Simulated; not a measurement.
# OLi5Ge4, r2SCAN with spin-orbit coupling: a self-consistent calculation at fixed positions

Program: an electronic-structure code (development build), plane waves with its own PAW datasets. The cell is a known structure type with other elements put in, at an estimated volume. It was generated, and needn't be a real material.

## Input

Lengths are in Å, energies in eV and positions fractional. Keys for the starting density, mixing and convergence are left out.

```yaml
crystal:
  lattice:
    - [4.293303, 0.0, 0.0]
    - [-2.146652, 3.71811, 0.0]
    - [-2.146652, 1.23937, 9.637901]
  atoms:
    - { symbol: O, position: [0.499, 0.501, 0.497] }
    - { symbol: Li, position: [0.591, 0.409, 0.773] }
    - { symbol: Li, position: [0.939, 0.061, 0.817] }
    - { symbol: Ge, position: [0.7673, 0.2327, 0.3019] }
    - { symbol: Ge, position: [0.6785, 0.3215, 0.0355] }
    - { symbol: Li, position: [0.855, 0.145, 0.565] }
    - { symbol: Ge, position: [0.2213, 0.7787, 0.6639] }
    - { symbol: Li, position: [0.06, 0.94, 0.18] }
    - { symbol: Ge, position: [0.3137, 0.6863, 0.9411] }
    - { symbol: Li, position: [0.138, 0.862, 0.414] }
kpoints:
  mp_grid: { grid: [5, 5, 2], shift: [0.5, 0.5, 0.0] }
magnetization:
  noncollinear: true
  spin_orbit: true
scf:
  occupations: { method: fermi_dirac, width: 0.0485 }
hamiltonian:
  pseudopotentials: { kind: paw_fr }
  xc: r2scan
total_charge: -2
basis:
  ecutwfc: 500
```

## Result

- Free energy: -18779.9756 eV per cell, -1877.9976 eV per atom (its zero depends on the PAW datasets)
- Energy extrapolated to zero smearing: -18779.9613 eV per cell
- Valence electrons: 79
- k-points at the start of the run: 18
- Spin: spinor wavefunctions, with every site's spin moment under 0.01 μB

Electrons near each atom are the smooth valence density's integral over a sphere (radii in Å: O 0.95, Li 1.40, Ge 1.40). The spheres may overlap, only waves up to 11 Å⁻¹ are summed, and the values aren't ionic charges.

| Atom | Electrons |
|---|---|
| O 1 | 5.48 |
| Li 2 | 3.01 |
| Li 3 | 2.97 |
| Ge 4 | 13.01 |
| Ge 5 | 13.19 |
| Li 6 | 2.93 |
| Ge 7 | 13.10 |
| Li 8 | 2.82 |
| Ge 9 | 13.12 |
| Li 10 | 2.94 |

Long-wave Fourier components of the smooth valence density, as its integral over the cell times exp(-iG·r), in electrons:

| h k l | d, Å | Re | Im |
|---|---|---|---|
| 0 0 1 | 9.638 | 6.17 | 3.02 |
| 0 0 2 | 4.819 | 7.12 | 0.77 |
| 1 0 0 | 3.688 | -6.20 | 1.03 |
| 0 1 0 | 3.688 | -6.20 | -1.03 |
| 1 -1 -1 | 3.688 | -6.20 | -1.04 |
| 0 1 1 | 3.601 | -26.4 | -3.96 |
| 1 0 -1 | 3.601 | -26.4 | 3.96 |
| 1 -1 0 | 3.601 | -26.5 | -3.97 |
| 0 1 -1 | 3.306 | 14.5 | -0.59 |
| 1 0 1 | 3.306 | 14.5 | 0.59 |
| 1 -1 -2 | 3.306 | 14.5 | -0.60 |
| 0 0 3 | 3.213 | 21.2 | 6.71 |
| 0 1 2 | 3.127 | -8.99 | 0.47 |
| 1 0 -2 | 3.127 | -8.99 | -0.47 |

This state isn't known to be the ground state.
